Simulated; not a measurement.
# Li2Yb2F8, PBE: a self-consistent calculation at fixed positions

Program: an electronic-structure code (development build), plane waves with its own PAW datasets. The cell matches entry 4344179 of the Crystallography Open Database, at 1.028 times its volume per atom.

## Input

Lengths are in Å, energies in eV and positions fractional. Keys for the starting density, mixing and convergence are left out.

```yaml
crystal:
  lattice:
    - [0.0, 5.181482, 0.0]
    - [5.181482, 0.0, 0.0]
    - [2.590741, 2.590741, -5.343482]
  atoms:
    - { symbol: Li, position: [0.375, 0.125, 0.75] }
    - { symbol: Li, position: [0.625, 0.875, 0.25] }
    - { symbol: Yb, position: [0.875, 0.625, 0.75] }
    - { symbol: Yb, position: [0.125, 0.375, 0.25] }
    - { symbol: F, position: [0.8725, 0.673, 0.0872] }
    - { symbol: F, position: [0.173, 0.0403, 0.5872] }
    - { symbol: F, position: [0.5403, 0.2398, 0.0872] }
    - { symbol: F, position: [0.7398, 0.3725, 0.5872] }
    - { symbol: F, position: [0.1275, 0.327, 0.9128] }
    - { symbol: F, position: [0.827, 0.9597, 0.4128] }
    - { symbol: F, position: [0.4597, 0.7602, 0.9128] }
    - { symbol: F, position: [0.2602, 0.6275, 0.4128] }
kpoints:
  mp_grid: { grid: [4, 4, 4], shift: [0.0, 0.0, 0.5] }
magnetization:
  spin_polarized: false
scf:
  occupations: { method: fermi_dirac }
  lower_state_search: "off"
hamiltonian:
  pseudopotentials: { kind: paw }
  xc: pbe
basis:
  ecutwfc: 420
```

## Result

- Free energy: -34485.0519 eV per cell, -2873.7543 eV per atom (its zero depends on the PAW datasets)
- Energy extrapolated to zero smearing: -34484.7145 eV per cell
- Valence electrons: 110
- k-points at the start of the run: 12
- Spin: not polarised

Electrons near each atom are the smooth valence density's integral over a sphere (radii in Å: Li 1.40, Yb 1.40, F 0.96). The spheres may overlap, only waves up to 11 Å⁻¹ are summed, and the values aren't ionic charges.

| Atom | Electrons |
|---|---|
| Li 1 | 3.65 |
| Li 2 | 3.65 |
| Yb 3 | 21.97 |
| Yb 4 | 21.97 |
| F 5 | 6.74 |
| F 6 | 6.74 |
| F 7 | 6.74 |
| F 8 | 6.74 |
| F 9 | 6.74 |
| F 10 | 6.74 |
| F 11 | 6.74 |
| F 12 | 6.74 |

Long-wave Fourier components of the smooth valence density, as the integral over the cell of the density times exp(-iG·r), in electrons:

| h k l | d, Å | Re | Im |
|---|---|---|---|
| 0 1 0 | 4.662 | -26.3 | 0.00 |
| 0 1 1 | 4.662 | -26.3 | 0.00 |
| 1 0 0 | 4.662 | 26.3 | 0.00 |
| 1 0 1 | 4.662 | -26.3 | 0.00 |
| 1 1 0 | 3.022 | -34.0 | 0.00 |
| 1 1 2 | 3.022 | 34.0 | 0.00 |
| 1 -1 1 | 3.022 | 34.0 | 0.00 |
| 1 -1 -1 | 3.022 | -34.0 | 0.00 |
| 0 1 2 | 2.936 | 8.94 | 0.00 |
| 0 1 -1 | 2.936 | 8.94 | 0.00 |
| 1 0 2 | 2.936 | -8.94 | 0.00 |
| 1 0 -1 | 2.936 | 8.94 | 0.00 |
| 0 0 2 | 2.672 | -14.9 | 0.00 |
| 0 2 1 | 2.591 | 4.66 | 0.00 |

This state isn't known to be the ground state.
